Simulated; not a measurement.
# Te8Mo4, r2SCAN: a self-consistent calculation at fixed positions

Program: an electronic-structure code (development build), plane waves with its own PAW datasets. The cell matches entry 2310356 of the Crystallography Open Database, at 0.988 times its volume per atom.

## Input

Lengths are in Å, energies in eV and positions fractional. Keys for the starting density, mixing and convergence are left out.

```yaml
crystal:
  lattice:
    - [6.305087, 0.0, 0.0]
    - [0.0, 3.455347, 0.0]
    - [-0.943064, 0.0, 13.773198]
  atoms:
    - { symbol: Te, position: [0.5568, 0.75, 0.3516] }
    - { symbol: Te, position: [0.4432, 0.25, 0.6484] }
    - { symbol: Te, position: [0.5888, 0.25, 0.1045] }
    - { symbol: Te, position: [0.4112, 0.75, 0.8955] }
    - { symbol: Te, position: [0.097, 0.75, 0.1486] }
    - { symbol: Te, position: [0.903, 0.25, 0.8514] }
    - { symbol: Mo, position: [0.3181, 0.75, 0.5066] }
    - { symbol: Mo, position: [0.6819, 0.25, 0.4934] }
    - { symbol: Te, position: [0.0563, 0.25, 0.3955] }
    - { symbol: Te, position: [0.9437, 0.75, 0.6045] }
    - { symbol: Mo, position: [0.1833, 0.25, 0.0074] }
    - { symbol: Mo, position: [0.8167, 0.75, 0.9926] }
kpoints:
  mp_grid: { grid: [3, 5, 2], shift: [0.5, 0.5, 0.5] }
magnetization:
  spin_polarized: false
scf:
  occupations: { method: cold, width: 0.0186 }
  lower_state_search: "off"
hamiltonian:
  pseudopotentials: { kind: paw }
  xc: r2scan
basis:
  ecutwfc: 500
```

## Result

- Free energy: -75832.2130 eV per cell, -6319.3511 eV per atom (its zero depends on the PAW datasets)
- Energy extrapolated to zero smearing: -75832.2130 eV per cell
- Valence electrons: 184
- k-points at the start of the run: 9
- Spin: not polarised

Electrons near each atom are the smooth valence density's integral over a sphere (radii in Å: Te 1.40, Mo 1.40). The spheres may overlap, only waves up to 11 Å⁻¹ are summed, and the values aren't ionic charges.

| Atom | Electrons |
|---|---|
| Te 1 | 14.23 |
| Te 2 | 14.23 |
| Te 3 | 14.18 |
| Te 4 | 14.18 |
| Te 5 | 14.24 |
| Te 6 | 14.24 |
| Mo 7 | 12.73 |
| Mo 8 | 12.73 |
| Te 9 | 14.18 |
| Te 10 | 14.18 |
| Mo 11 | 12.73 |
| Mo 12 | 12.73 |

Long-wave Fourier components of the smooth valence density, as its integral over the cell times exp(-iG·r), in electrons:

| h k l | d, Å | Re | Im |
|---|---|---|---|
| 0 0 1 | 13.773 | -0.03 | 0.00 |
| 0 0 2 | 6.887 | 47.0 | 0.00 |
| 1 0 0 | 6.290 | -0.94 | 0.00 |
| 1 0 -1 | 5.875 | 11.2 | 0.00 |
| 1 0 1 | 5.580 | 7.23 | 0.00 |
| 1 0 -2 | 4.811 | 5.51 | 0.00 |
| 0 0 3 | 4.591 | -0.09 | 0.00 |
| 1 0 2 | 4.494 | -3.04 | 0.00 |
| 1 0 -3 | 3.835 | -7.82 | 0.00 |
| 1 0 3 | 3.593 | -4.06 | 0.00 |
| 0 0 4 | 3.443 | -36.6 | 0.00 |
| 0 1 1 | 3.352 | 6.32 | 0.00 |
| 0 1 -1 | 3.352 | -6.32 | 0.00 |
| 2 0 0 | 3.145 | 23.5 | 0.00 |

This state isn't known to be the ground state.
